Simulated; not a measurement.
# Cl6Er4, r2SCAN: a self-consistent calculation at fixed positions

Program: an electronic-structure code (development build), plane waves with its own PAW datasets. The cell is a known structure type with other elements put in, at an estimated volume. It was generated, and needn't be a real material.

## Input

Lengths are in Å, energies in eV and positions fractional. Keys for the starting density, mixing and convergence are left out.

```yaml
crystal:
  lattice:
    - [0.0, 3.83686894, 0.0]
    - [7.50184214, -1.91843397, 0.0]
    - [-2.85196037, 1.91843397, -8.87930288]
  atoms:
    - { symbol: Cl, position: [0.65905, 0.80645, 0.48835] }
    - { symbol: Cl, position: [0.34095, 0.19355, 0.51165] }
    - { symbol: Cl, position: [0.76925, 0.65605, 0.11755] }
    - { symbol: Cl, position: [0.23075, 0.34395, 0.88245] }
    - { symbol: Er, position: [0.40983, 0.76774, 0.94808] }
    - { symbol: Er, position: [0.59017, 0.23226, 0.05192] }
    - { symbol: Cl, position: [0.95035, 0.63169, 0.73099] }
    - { symbol: Cl, position: [0.04965, 0.36831, 0.26901] }
    - { symbol: Er, position: [0.1369, 0.98072, 0.70692] }
    - { symbol: Er, position: [0.8631, 0.01928, 0.29308] }
kpoints:
  mp_grid: { grid: [5, 3, 2], shift: [0.5, 0.5, 0.5] }
magnetization:
  spin_polarized: true
scf:
  occupations: { method: fermi_dirac }
hamiltonian:
  pseudopotentials: { kind: paw }
  xc: r2scan
basis:
  ecutwfc: 500
```

## Result

- Free energy: -54921.1318 eV per cell, -5492.1132 eV per atom (its zero depends on the PAW datasets)
- Energy extrapolated to zero smearing: -54920.9550 eV per cell
- Valence electrons: 130
- k-points at the start of the run: 15
- Spin: collinear
- Total spin moment of the cell: about 11.7 μB

Electrons near each atom are the smooth valence density's integral over a sphere (radii in Å: Cl 1.28, Er 1.40). The spheres may overlap, only waves up to 11 Å⁻¹ are summed, and the values aren't ionic charges. The spin moments are the program's own, from other spheres that don't overlap.

| Atom | Electrons | Spin moment, μB |
|---|---|---|
| Cl 1 | 6.28 | 0.00 |
| Cl 2 | 6.28 | 0.00 |
| Cl 3 | 6.31 | 0.00 |
| Cl 4 | 6.31 | 0.00 |
| Er 5 | 19.82 | 2.81 |
| Er 6 | 19.82 | 2.81 |
| Cl 7 | 6.29 | 0.00 |
| Cl 8 | 6.29 | 0.00 |
| Er 9 | 19.81 | 2.78 |
| Er 10 | 19.81 | 2.78 |

Long-wave Fourier components of the smooth valence density, as the integral over the cell of the density times exp(-iG·r), in electrons:

| h k l | d, Å | Re | Im |
|---|---|---|---|
| 0 0 1 | 8.879 | 23.2 | 0.00 |
| 0 1 0 | 7.143 | 33.3 | 0.00 |
| 0 1 -1 | 6.646 | 4.18 | 0.00 |
| 0 1 1 | 4.884 | -29.6 | 0.00 |
| 0 0 2 | 4.440 | -0.89 | 0.00 |
| 0 1 -2 | 4.426 | -6.75 | 0.00 |
| 0 2 -1 | 3.732 | -27.6 | 0.00 |
| 1 -1 1 | 3.686 | -1.60 | 0.00 |
| 1 0 0 | 3.686 | -1.60 | 0.00 |
| 0 2 0 | 3.571 | -10.1 | 0.00 |
| 1 0 1 | 3.571 | 5.75 | 0.00 |
| 1 -1 0 | 3.571 | 5.74 | 0.00 |
| 0 1 2 | 3.340 | -25.4 | 0.00 |
| 0 2 -2 | 3.323 | -44.6 | 0.00 |

This state isn't known to be the ground state. An open f shell has many self-consistent states, and a run often ends in a higher one.
